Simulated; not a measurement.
# Ge2Pd2Y, LDA with spin-orbit coupling: a self-consistent calculation at fixed positions

Program: an electronic-structure code (development build), plane waves with its own PAW datasets. The cell is a known structure type with other elements put in, then strained and with its atoms displaced. It was generated, and needn't be a real material.

## Input

Lengths are in Å, energies in eV and positions fractional. Keys for the starting density, mixing and convergence are left out.

```yaml
crystal:
  lattice:
    - [-0.001479, 4.083118, -0.001258]
    - [4.077337, -0.001479, 0.002485]
    - [2.034618, 2.042495, -5.447414]
  atoms:
    - { symbol: Ge, position: [0.418223, 0.40901, 0.236872] }
    - { symbol: Ge, position: [0.585011, 0.537223, 0.802252] }
    - { symbol: Pd, position: [0.73745, 0.214323, 0.489122], spin: 1, spin_axis: [0.33012, 0.3314, -0.88385] }
    - { symbol: Pd, position: [0.219633, 0.700524, 0.503494], spin: 1, spin_axis: [0.33012, 0.3314, -0.88385] }
    - { symbol: "Y", position: [0.049203, 0.994887, 0.996206] }
kpoints:
  mp_grid: { grid: [5, 5, 4], shift: [0.0, 0.0, 0.5] }
magnetization:
  noncollinear: true
  spin_orbit: true
scf:
  occupations: { method: fermi_dirac }
hamiltonian:
  pseudopotentials: { kind: paw_fr }
  xc: lda
basis:
  ecutwfc: 420
```

## Result

- Free energy: -25874.5202 eV per cell, -5174.9040 eV per atom (its zero depends on the PAW datasets)
- Energy extrapolated to zero smearing: -25874.4726 eV per cell
- Valence electrons: 75
- k-points at the start of the run: 100
- Spin: spinor wavefunctions, with every site's spin moment under 0.01 μB

Electrons near each atom are the smooth valence density's integral over a sphere (radii in Å: Ge 1.40, Pd 1.40, Y 1.40). The spheres may overlap, only waves up to 11 Å⁻¹ are summed, and the values aren't ionic charges.

| Atom | Electrons |
|---|---|
| Ge 1 | 13.44 |
| Ge 2 | 13.19 |
| Pd 3 | 17.47 |
| Pd 4 | 17.48 |
| Y 5 | 8.88 |

Long-wave Fourier components of the smooth valence density, as its integral over the cell times exp(-iG·r), in electrons:

| h k l | d, Å | Re | Im |
|---|---|---|---|
| 0 0 1 | 5.448 | -17.9 | -1.13 |
| 1 0 1 | 3.824 | -8.34 | -0.04 |
| 1 0 0 | 3.823 | -11.1 | -1.64 |
| 0 1 0 | 3.820 | -14.3 | -3.49 |
| 0 1 1 | 3.817 | -5.86 | -0.25 |
| 1 -1 0 | 2.886 | 0.78 | -2.03 |
| 1 1 1 | 2.884 | 1.38 | -9.97 |
| 0 0 2 | 2.724 | 9.69 | 5.37 |
| 1 0 2 | 2.715 | 14.2 | -4.10 |
| 0 1 -1 | 2.714 | 9.81 | 1.51 |
| 1 0 -1 | 2.713 | 7.82 | -1.11 |
| 0 1 2 | 2.710 | 18.0 | -0.30 |
| 1 -1 1 | 2.552 | 29.3 | -5.16 |
| 1 1 0 | 2.549 | 32.7 | 8.36 |

This state isn't known to be the ground state.
